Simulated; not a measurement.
# AsP, r2SCAN with spin-orbit coupling: a self-consistent calculation at fixed positions

Program: an electronic-structure code (development build), plane waves with its own PAW datasets. The cell is a known structure type with other elements put in, at an estimated volume. It was generated, and needn't be a real material.

## Input

Lengths are in Å, energies in eV and positions fractional. Keys for the starting density, mixing and convergence are left out.

```yaml
crystal:
  lattice:
    - [0.0, 2.876541, 2.876541]
    - [2.876541, 0.0, 2.876541]
    - [2.876541, 2.876541, 0.0]
  atoms:
    - { symbol: As, position: [0.0, 0.0, 0.0] }
    - { symbol: P, position: [0.25, 0.25, 0.25] }
kpoints:
  mp_grid: { grid: [5, 5, 5], shift: [0.0, 0.0, 0.0] }
magnetization:
  noncollinear: true
  spin_orbit: true
scf:
  occupations: { method: gaussian, width: 0.2479 }
hamiltonian:
  pseudopotentials: { kind: paw_fr }
  xc: r2scan
basis:
  ecutwfc: 500
```

## Result

- Free energy: -5619.4126 eV per cell, -2809.7063 eV per atom (its zero depends on the PAW datasets)
- Energy extrapolated to zero smearing: -5619.3947 eV per cell
- Valence electrons: 20
- k-points at the start of the run: 10
- Spin: spinor wavefunctions, with every site's spin moment under 0.01 μB

Electrons near each atom are the smooth valence density's integral over a sphere (radii in Å: As 1.40, P 1.39). The spheres may overlap, only waves up to 11 Å⁻¹ are summed, and the values aren't ionic charges.

| Atom | Electrons |
|---|---|
| As 1 | 13.97 |
| P 2 | 4.39 |

Long-wave Fourier components of the smooth valence density, as its integral over the cell times exp(-iG·r), in electrons:

| h k l | d, Å | Re | Im |
|---|---|---|---|
| 0 1 0 | 3.321 | 10.6 | -2.11 |
| 1 0 0 | 3.321 | 10.6 | -2.11 |
| 1 1 1 | 3.321 | 10.6 | 2.11 |
| 0 0 1 | 3.321 | 10.6 | -2.11 |
| 0 1 1 | 2.877 | 8.17 | 0.00 |
| 1 0 1 | 2.877 | 8.17 | 0.00 |
| 1 1 0 | 2.877 | 8.17 | 0.00 |
| 1 1 2 | 2.034 | 7.64 | 0.00 |
| 1 -1 0 | 2.034 | 7.64 | 0.00 |
| 0 1 -1 | 2.034 | 7.64 | 0.00 |
| 1 0 -1 | 2.034 | 7.64 | 0.00 |
| 1 2 1 | 2.034 | 7.64 | 0.00 |
| 2 1 1 | 2.034 | 7.64 | 0.00 |
| 0 2 1 | 1.735 | 6.09 | -0.04 |

This state isn't known to be the ground state.
